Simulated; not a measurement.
# Sc2O4Cu2, r2SCAN: a self-consistent calculation at fixed positions

Program: an electronic-structure code (development build), plane waves with its own PAW datasets. The cell matches entry 1531592 of the Crystallography Open Database, at 0.986 times its volume per atom.

## Input

Lengths are in Å, energies in eV and positions fractional. Keys for the starting density, mixing and convergence are left out.

```yaml
crystal:
  lattice:
    - [3.22115118, 0.0, 0.0]
    - [-1.61057559, 2.78959754, 0.0]
    - [0.0, 0.0, 11.31349111]
  atoms:
    - { symbol: Sc, position: [0.0, 0.0, 0.0] }
    - { symbol: Sc, position: [0.0, 0.0, 0.5] }
    - { symbol: O, position: [0.3333, 0.6667, 0.0894] }
    - { symbol: O, position: [0.6666, 0.3333, 0.5894] }
    - { symbol: O, position: [0.3333, 0.6667, 0.4106] }
    - { symbol: O, position: [0.6667, 0.3334, 0.9106] }
    - { symbol: Cu, position: [0.3333, 0.6667, 0.25] }
    - { symbol: Cu, position: [0.6666, 0.3333, 0.75] }
kpoints:
  mp_grid: { grid: [6, 6, 2], shift: [0.0, 0.0, 0.0] }
magnetization:
  spin_polarized: true
scf:
  occupations: { method: fermi_dirac }
hamiltonian:
  pseudopotentials: { kind: paw }
  xc: r2scan
basis:
  ecutwfc: 500
```

## Result

- Free energy: -19828.3622 eV per cell, -2478.5453 eV per atom (its zero depends on the PAW datasets)
- Energy extrapolated to zero smearing: -19828.3622 eV per cell
- Valence electrons: 84
- k-points at the start of the run: 40
- Spin: collinear, with every site's spin moment under 0.01 μB

Electrons near each atom are the smooth valence density's integral over a sphere (radii in Å: Sc 1.40, O 0.95, Cu 1.40). The spheres may overlap, only waves up to 11 Å⁻¹ are summed, and the values aren't ionic charges.

| Atom | Electrons |
|---|---|
| Sc 1 | 9.94 |
| Sc 2 | 9.94 |
| O 3 | 5.83 |
| O 4 | 5.83 |
| O 5 | 5.83 |
| O 6 | 5.83 |
| Cu 7 | 19.07 |
| Cu 8 | 19.07 |

Long-wave Fourier components of the smooth valence density, as its integral over the cell times exp(-iG·r), in electrons:

| h k l | d, Å | Re | Im |
|---|---|---|---|
| 0 0 2 | 5.657 | -7.14 | 0.00 |
| 0 0 4 | 2.828 | 29.6 | 0.00 |
| 1 0 0 | 2.790 | -11.0 | -0.01 |
| 1 -1 0 | 2.790 | -11.0 | -0.01 |
| 0 1 0 | 2.790 | -10.9 | 0.00 |
| 1 0 1 | 2.708 | -31.7 | -0.01 |
| 1 0 -1 | 2.708 | 31.7 | 0.01 |
| 1 -1 1 | 2.708 | 31.7 | 0.01 |
| 1 -1 -1 | 2.708 | -31.7 | -0.01 |
| 0 1 1 | 2.708 | 31.7 | 0.00 |
| 0 1 -1 | 2.708 | -31.7 | 0.00 |
| 1 0 2 | 2.502 | 20.5 | 0.01 |
| 1 0 -2 | 2.502 | 20.5 | 0.00 |
| 1 -1 2 | 2.502 | 20.5 | 0.00 |

This state isn't known to be the ground state.
